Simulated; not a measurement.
# Te2SbAg, PBE: a self-consistent calculation at fixed positions

Program: an electronic-structure code (development build), plane waves with its own PAW datasets. The cell is a known structure type with other elements put in, at an estimated volume, with no exact symmetry. It was generated, and needn't be a real material. It carries a charge of -1 e.

## Input

Lengths are in Å, energies in eV and positions fractional. Keys for the starting density, mixing and convergence are left out.

```yaml
crystal:
  lattice:
    - [2.09136863, 3.56509327, -0.04490082]
    - [-2.11797789, 3.58045682, -0.05075384]
    - [0.01914414, -2.47879158, 7.38260782]
  atoms:
    - { symbol: Te, position: [0.214923, 0.281236, 0.733828], spin: 0.25 }
    - { symbol: Te, position: [0.745369, 0.755257, 0.267396], spin: 0.25 }
    - { symbol: Sb, position: [0.499272, 0.493592, 0.494367], spin: 0.25 }
    - { symbol: Ag, position: [0.010392, 0.99547, 0.02743], spin: 0.25 }
kpoints:
  mp_grid: { grid: [5, 5, 3], shift: [0.5, 0.5, 0.5] }
magnetization:
  spin_polarized: true
scf:
  occupations: { method: fermi_dirac, width: 0.0842 }
hamiltonian:
  pseudopotentials: { kind: paw }
  xc: pbe
basis:
  ecutwfc: 420
total_charge: -1.0
```

## Result

- Free energy: -28023.2463 eV per cell, -7005.8116 eV per atom (its zero depends on the PAW datasets)
- Energy extrapolated to zero smearing: -28023.2150 eV per cell
- Valence electrons: 67
- k-points at the start of the run: 38
- Spin: collinear, with every site's spin moment under 0.01 μB

Electrons near each atom are the smooth valence density's integral over a sphere (radii in Å: Te 1.40, Sb 1.40, Ag 1.40). The spheres may overlap, only waves up to 11 Å⁻¹ are summed, and the values aren't ionic charges.

| Atom | Electrons |
|---|---|
| Te 1 | 14.21 |
| Te 2 | 14.27 |
| Sb 3 | 13.21 |
| Ag 4 | 18.04 |

Long-wave Fourier components of the smooth valence density, as the integral over the cell of the density times exp(-iG·r), in electrons:

| h k l | d, Å | Re | Im |
|---|---|---|---|
| 0 0 1 | 7.349 | 0.90 | -3.46 |
| 0 0 2 | 3.674 | 2.23 | -3.96 |
| 0 1 0 | 3.580 | 2.32 | 0.21 |
| 1 0 0 | 3.561 | 6.05 | -0.73 |
| 1 1 -1 | 3.541 | 5.87 | 1.83 |
| 0 1 -1 | 3.471 | 2.92 | 5.09 |
| 1 0 -1 | 3.446 | 2.79 | -1.50 |
| 1 1 0 | 3.372 | 2.66 | -0.29 |
| 1 1 -2 | 3.034 | 39.7 | 3.97 |
| 0 1 1 | 3.014 | 40.1 | -3.39 |
| 1 0 1 | 3.007 | 39.5 | -0.40 |
| 0 1 -2 | 2.828 | 7.94 | 4.13 |
| 1 0 -2 | 2.811 | 5.22 | 4.14 |
| 1 1 1 | 2.740 | 5.46 | -3.10 |

This state isn't known to be the ground state.
